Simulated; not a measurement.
# Sn2O6La2, r2SCAN: a self-consistent calculation at fixed positions

Program: an electronic-structure code (development build), plane waves with its own PAW datasets. The cell is a known structure type with other elements put in, then strained and with its atoms displaced. It was generated, and needn't be a real material.

## Input

Lengths are in Å, energies in eV and positions fractional. Keys for the starting density, mixing and convergence are left out.

```yaml
crystal:
  lattice:
    - [2.869146, 1.717361, 4.65883]
    - [-2.913815, 1.697363, 4.693625]
    - [-0.039653, -3.378522, 4.663294]
  atoms:
    - { symbol: Sn, position: [0.982099, 0.011273, 0.014826] }
    - { symbol: Sn, position: [0.511806, 0.502736, 0.477406] }
    - { symbol: O, position: [0.792109, 0.667901, 0.319597] }
    - { symbol: O, position: [0.261596, 0.783268, 0.702652] }
    - { symbol: O, position: [0.699253, 0.252702, 0.83745] }
    - { symbol: O, position: [0.203145, 0.309111, 0.726208] }
    - { symbol: O, position: [0.741893, 0.278076, 0.203949] }
    - { symbol: O, position: [0.242668, 0.83284, 0.153142] }
    - { symbol: La, position: [0.237905, 0.245934, 0.299797] }
    - { symbol: La, position: [0.792932, 0.730334, 0.740072] }
kpoints:
  mp_grid: { grid: [4, 4, 4], shift: [0.0, 0.0, 0.0] }
magnetization:
  spin_polarized: false
scf:
  occupations: { method: tetrahedron }
  lower_state_search: "off"
hamiltonian:
  pseudopotentials: { kind: paw }
  xc: r2scan
basis:
  ecutwfc: 500
```

## Result

- Free energy: -28021.1435 eV per cell, -2802.1143 eV per atom (its zero depends on the PAW datasets)
- Valence electrons: 86
- k-points at the start of the run: 36
- Spin: not polarised

Electrons near each atom are the smooth valence density's integral over a sphere (radii in Å: Sn 1.40, O 0.95, La 1.40). The spheres may overlap, only waves up to 11 Å⁻¹ are summed, and the values aren't ionic charges.

| Atom | Electrons |
|---|---|
| Sn 1 | 13.91 |
| Sn 2 | 12.83 |
| O 3 | 5.81 |
| O 4 | 5.72 |
| O 5 | 5.78 |
| O 6 | 5.77 |
| O 7 | 5.85 |
| O 8 | 5.97 |
| La 9 | 8.16 |
| La 10 | 8.16 |

Long-wave Fourier components of the smooth valence density, as its integral over the cell times exp(-iG·r), in electrons:

| h k l | d, Å | Re | Im |
|---|---|---|---|
| 0 0 1 | 4.773 | 0.22 | -1.56 |
| 0 1 0 | 4.739 | -2.63 | -1.72 |
| 1 0 0 | 4.732 | 3.16 | 1.49 |
| 1 1 1 | 4.672 | 5.08 | -1.38 |
| 1 1 0 | 4.126 | 17.6 | -4.09 |
| 0 1 1 | 4.108 | 17.6 | -3.90 |
| 1 0 1 | 4.052 | 17.7 | 3.34 |
| 1 0 -1 | 2.934 | 12.1 | 2.40 |
| 0 1 -1 | 2.916 | 18.8 | -3.40 |
| 1 -1 0 | 2.891 | 12.7 | -6.15 |
| 1 2 1 | 2.889 | 14.2 | -3.22 |
| 1 1 2 | 2.878 | 15.7 | -6.30 |
| 2 1 1 | 2.867 | 14.5 | -1.53 |
| 1 1 -1 | 2.504 | 11.2 | 3.10 |

This state isn't known to be the ground state.
